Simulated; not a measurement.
# ScRh3, PBEsol: a self-consistent calculation at fixed positions

Program: an electronic-structure code (development build), plane waves with its own PAW datasets. The cell is a known structure type with other elements put in, then strained and with its atoms displaced. It was generated, and needn't be a real material.

## Input

Lengths are in Å, energies in eV and positions fractional. Keys for the starting density, mixing and convergence are left out.

```yaml
crystal:
  lattice:
    - [3.751335, 0.009695, 0.001127]
    - [0.009695, 3.761907, -0.008161]
    - [0.001127, -0.008161, 3.751715]
  atoms:
    - { symbol: Sc, position: [0.011059, 0.994988, 0.991982] }
    - { symbol: Rh, position: [0.006878, 0.464064, 0.502218] }
    - { symbol: Rh, position: [0.528473, 0.983452, 0.530988] }
    - { symbol: Rh, position: [0.464346, 0.493071, 0.008838] }
kpoints:
  mp_grid: { grid: [5, 5, 5], shift: [0.5, 0.0, 0.5] }
magnetization:
  spin_polarized: false
scf:
  occupations: { method: fermi_dirac }
  lower_state_search: "off"
hamiltonian:
  pseudopotentials: { kind: paw }
  xc: pbesol
basis:
  ecutwfc: 420
```

## Result

- Free energy: -21129.3070 eV per cell, -5282.3267 eV per atom (its zero depends on the PAW datasets)
- Energy extrapolated to zero smearing: -21129.2540 eV per cell
- Valence electrons: 62
- k-points at the start of the run: 63
- Spin: not polarised

Electrons near each atom are the smooth valence density's integral over a sphere (radii in Å: Sc 1.40, Rh 1.40). The spheres may overlap, only waves up to 11 Å⁻¹ are summed, and the values aren't ionic charges.

| Atom | Electrons |
|---|---|
| Sc 1 | 10.37 |
| Rh 2 | 16.70 |
| Rh 3 | 16.68 |
| Rh 4 | 16.69 |

Long-wave Fourier components of the smooth valence density, as the integral over the cell of the density times exp(-iG·r), in electrons:

| h k l | d, Å | Re | Im |
|---|---|---|---|
| 0 1 0 | 3.762 | -4.68 | -1.82 |
| 0 0 1 | 3.752 | -4.73 | 2.30 |
| 1 0 0 | 3.751 | -4.46 | -1.63 |
| 1 1 0 | 2.663 | -4.03 | 1.29 |
| 0 1 -1 | 2.662 | -3.68 | -1.62 |
| 1 0 1 | 2.654 | -4.36 | -4.67 |
| 1 0 -1 | 2.652 | -3.52 | -2.90 |
| 0 1 1 | 2.651 | -4.05 | 3.47 |
| 1 -1 0 | 2.650 | -3.31 | 6.35 |
| 1 1 -1 | 2.174 | 26.4 | 4.35 |
| 1 1 1 | 2.169 | 26.4 | 0.89 |
| 1 -1 1 | 2.168 | 25.7 | -4.82 |
| 1 -1 -1 | 2.161 | 26.3 | -1.47 |
| 0 2 0 | 1.881 | 21.0 | 4.62 |

This state isn't known to be the ground state.
